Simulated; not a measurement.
# As4Ni4Hg4, PBEsol: a self-consistent calculation at fixed positions

Program: an electronic-structure code (development build), plane waves with its own PAW datasets. The cell is disordered. It was generated, and needn't be a real material.

## Input

Lengths are in Å, energies in eV and positions fractional. Keys for the starting density, mixing and convergence are left out.

```yaml
crystal:
  lattice:
    - [5.931917, 0.504015, -0.8018]
    - [0.388936, 6.646477, -0.525169]
    - [0.512913, -0.190479, 6.180896]
  atoms:
    - { symbol: As, position: [0.971595, 0.986209, 0.963429] }
    - { symbol: As, position: [0.6088, 0.113236, 0.200557] }
    - { symbol: As, position: [0.97175, 0.200164, 0.568099] }
    - { symbol: As, position: [0.61081, 0.5338, 0.39021] }
    - { symbol: Ni, position: [0.605789, 0.741936, 0.975405] }
    - { symbol: Ni, position: [0.888373, 0.392726, 0.059925] }
    - { symbol: Ni, position: [0.288151, 0.887449, 0.666328] }
    - { symbol: Ni, position: [0.056041, 0.574965, 0.690718] }
    - { symbol: Hg, position: [0.055216, 0.72886, 0.285523] }
    - { symbol: Hg, position: [0.418086, 0.261444, 0.59691] }
    - { symbol: Hg, position: [0.343939, 0.436581, 0.028951] }
    - { symbol: Hg, position: [0.727391, 0.893419, 0.587438] }
kpoints:
  mp_grid: { grid: [3, 3, 3], shift: [0.0, 0.5, 0.5] }
magnetization:
  spin_polarized: false
scf:
  occupations: { method: gaussian, width: 0.0463 }
  lower_state_search: "off"
hamiltonian:
  pseudopotentials: { kind: paw }
  xc: pbesol
basis:
  ecutwfc: 420
```

## Result

- Free energy: -97137.6265 eV per cell, -8094.8022 eV per atom (its zero depends on the PAW datasets)
- Energy extrapolated to zero smearing: -97137.6216 eV per cell
- Valence electrons: 212
- k-points at the start of the run: 14
- Spin: not polarised

Electrons near each atom are the smooth valence density's integral over a sphere (radii in Å: As 1.40, Ni 1.38, Hg 1.40). The spheres may overlap, only waves up to 11 Å⁻¹ are summed, and the values aren't ionic charges.

| Atom | Electrons |
|---|---|
| As 1 | 13.85 |
| As 2 | 13.82 |
| As 3 | 13.80 |
| As 4 | 13.81 |
| Ni 5 | 17.13 |
| Ni 6 | 17.20 |
| Ni 7 | 17.27 |
| Ni 8 | 17.24 |
| Hg 9 | 18.58 |
| Hg 10 | 18.63 |
| Hg 11 | 18.60 |
| Hg 12 | 18.71 |

Long-wave Fourier components of the smooth valence density, as its integral over the cell times exp(-iG·r), in electrons:

| h k l | d, Å | Re | Im |
|---|---|---|---|
| 0 1 0 | 6.570 | -7.66 | 11.3 |
| 0 0 1 | 6.167 | -3.85 | 12.7 |
| 1 0 0 | 5.933 | 5.94 | 8.85 |
| 1 1 0 | 4.765 | -4.77 | 21.4 |
| 0 1 -1 | 4.732 | -12.0 | -14.8 |
| 1 0 -1 | 4.361 | -18.1 | 1.55 |
| 0 1 1 | 4.293 | -20.7 | 15.9 |
| 1 0 1 | 4.195 | 21.4 | 11.1 |
| 1 -1 0 | 4.113 | 0.90 | 2.62 |
| 1 1 -1 | 3.971 | -4.82 | 5.57 |
| 1 1 1 | 3.598 | 14.6 | -23.0 |
| 1 -1 1 | 3.477 | -5.34 | 22.5 |
| 1 -1 -1 | 3.369 | 17.2 | 16.9 |
| 0 2 0 | 3.285 | -1.04 | 16.7 |

This state isn't known to be the ground state.
